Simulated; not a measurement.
# Cs2AgYCl6, PBE: a self-consistent calculation at fixed positions

Program: an electronic-structure code (development build), plane waves with its own PAW datasets. The cell is a known structure type with other elements put in, at an estimated volume. It was generated, and needn't be a real material.

## Input

Lengths are in Å, energies in eV and positions fractional. Keys for the starting density, mixing and convergence are left out.

```yaml
crystal:
  lattice:
    - [0.0, 5.338752, 5.338752]
    - [5.338752, 0.0, 5.338752]
    - [5.338752, 5.338752, 0.0]
  atoms:
    - { symbol: Cs, position: [0.25, 0.25, 0.25] }
    - { symbol: Cs, position: [0.75, 0.75, 0.75] }
    - { symbol: Ag, position: [0.5, 0.5, 0.5] }
    - { symbol: "Y", position: [0.0, 0.0, 0.0] }
    - { symbol: Cl, position: [0.76, 0.24, 0.24] }
    - { symbol: Cl, position: [0.24, 0.76, 0.24] }
    - { symbol: Cl, position: [0.24, 0.76, 0.76] }
    - { symbol: Cl, position: [0.76, 0.24, 0.76] }
    - { symbol: Cl, position: [0.24, 0.24, 0.76] }
    - { symbol: Cl, position: [0.76, 0.76, 0.24] }
kpoints:
  mp_grid: { grid: [3, 3, 3], shift: [0.0, 0.0, 0.0] }
magnetization:
  spin_polarized: false
scf:
  occupations: { method: fermi_dirac }
  lower_state_search: "off"
hamiltonian:
  pseudopotentials: { kind: paw }
  xc: pbe
basis:
  ecutwfc: 420
```

## Result

- Free energy: -29276.3089 eV per cell, -2927.6309 eV per atom (its zero depends on the PAW datasets)
- Energy extrapolated to zero smearing: -29276.3089 eV per cell
- Valence electrons: 90
- k-points at the start of the run: 4
- Spin: not polarised

Electrons near each atom are the smooth valence density's integral over a sphere (radii in Å: Cs 1.40, Ag 1.40, Y 1.40, Cl 1.28). The spheres may overlap, only waves up to 11 Å⁻¹ are summed, and the values aren't ionic charges.

| Atom | Electrons |
|---|---|
| Cs 1 | 6.68 |
| Cs 2 | 6.68 |
| Ag 3 | 17.83 |
| Y 4 | 8.97 |
| Cl 5 | 6.26 |
| Cl 6 | 6.26 |
| Cl 7 | 6.26 |
| Cl 8 | 6.26 |
| Cl 9 | 6.26 |
| Cl 10 | 6.26 |

Long-wave Fourier components of the smooth valence density, as its integral over the cell times exp(-iG·r), in electrons:

| h k l | d, Å | Re | Im |
|---|---|---|---|
| 0 0 1 | 6.165 | -5.98 | 0.00 |
| 0 1 0 | 6.165 | -5.98 | 0.00 |
| 1 0 0 | 6.165 | -5.98 | 0.00 |
| 1 1 1 | 6.165 | -5.98 | 0.00 |
| 0 1 1 | 5.339 | 24.0 | 0.00 |
| 1 0 1 | 5.339 | 24.0 | 0.00 |
| 1 1 0 | 5.339 | 24.0 | 0.00 |
| 0 1 -1 | 3.775 | 20.6 | 0.00 |
| 1 0 -1 | 3.775 | 20.6 | 0.00 |
| 1 1 2 | 3.775 | 20.6 | 0.00 |
| 1 2 1 | 3.775 | 20.6 | 0.00 |
| 1 -1 0 | 3.775 | 20.6 | 0.00 |
| 2 1 1 | 3.775 | 20.6 | 0.00 |
| 0 1 2 | 3.219 | -8.14 | 0.00 |

This state isn't known to be the ground state.
